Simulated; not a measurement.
# Sr2Sn4Ag4, PBE: a self-consistent calculation at fixed positions

Program: an electronic-structure code (development build), plane waves with its own PAW datasets. The cell is strained, with displaced atoms. It was generated, and needn't be a real material.

## Input

Lengths are in Å, energies in eV and positions fractional. Keys for the starting density, mixing and convergence are left out.

```yaml
crystal:
  lattice:
    - [-2.378023, 2.246293, 5.718562]
    - [4.654504, 0.08339, -0.073626]
    - [0.16678, 9.736435, -0.232698]
  atoms:
    - { symbol: Sr, position: [0.989646, 0.995744, 0.998975] }
    - { symbol: Sr, position: [0.003182, 0.012337, 0.491595] }
    - { symbol: Sn, position: [0.765771, 0.378129, 0.31646] }
    - { symbol: Sn, position: [0.765091, 0.392465, 0.806453] }
    - { symbol: Sn, position: [0.24078, 0.622196, 0.1875] }
    - { symbol: Sn, position: [0.249161, 0.633753, 0.682921] }
    - { symbol: Ag, position: [0.502028, 0.249342, 0.617055] }
    - { symbol: Ag, position: [0.502354, 0.257696, 0.117745] }
    - { symbol: Ag, position: [0.500374, 0.747613, 0.882297] }
    - { symbol: Ag, position: [0.509273, 0.765501, 0.377548] }
kpoints:
  mp_grid: { grid: [3, 4, 2], shift: [0.0, 0.5, 0.5] }
magnetization:
  spin_polarized: false
scf:
  occupations: { method: fermi_dirac }
  lower_state_search: "off"
hamiltonian:
  pseudopotentials: { kind: paw }
  xc: pbe
basis:
  ecutwfc: 420
```

## Result

- Free energy: -61550.8720 eV per cell, -6155.0872 eV per atom (its zero depends on the PAW datasets)
- Energy extrapolated to zero smearing: -61550.8082 eV per cell
- Valence electrons: 152
- k-points at the start of the run: 12
- Spin: not polarised

Electrons near each atom are the smooth valence density's integral over a sphere (radii in Å: Sr 1.40, Sn 1.40, Ag 1.40). The spheres may overlap, only waves up to 11 Å⁻¹ are summed, and the values aren't ionic charges.

| Atom | Electrons |
|---|---|
| Sr 1 | 7.98 |
| Sr 2 | 7.99 |
| Sn 3 | 12.36 |
| Sn 4 | 12.32 |
| Sn 5 | 12.34 |
| Sn 6 | 12.33 |
| Ag 7 | 18.11 |
| Ag 8 | 18.07 |
| Ag 9 | 18.07 |
| Ag 10 | 18.10 |

Long-wave Fourier components of the smooth valence density, as its integral over the cell times exp(-iG·r), in electrons:

| h k l | d, Å | Re | Im |
|---|---|---|---|
| 0 0 1 | 9.112 | -0.78 | -0.71 |
| 1 0 1 | 5.872 | 0.09 | -0.92 |
| 1 0 0 | 5.733 | -48.9 | 1.74 |
| 0 0 2 | 4.556 | -11.9 | 0.21 |
| 1 0 2 | 4.400 | -24.4 | 1.51 |
| 1 -1 0 | 4.356 | -18.1 | 0.36 |
| 0 1 0 | 4.264 | -16.7 | 0.88 |
| 1 0 -1 | 4.228 | -0.43 | 0.09 |
| 0 1 1 | 4.144 | -2.26 | 0.22 |
| 1 -1 1 | 4.080 | 3.44 | 0.44 |
| 1 -1 -1 | 3.796 | 0.78 | 0.08 |
| 0 1 -1 | 3.631 | -0.91 | 2.24 |
| 0 1 2 | 3.419 | -8.18 | 0.42 |
| 1 -1 2 | 3.305 | -8.60 | 0.72 |

This state isn't known to be the ground state.
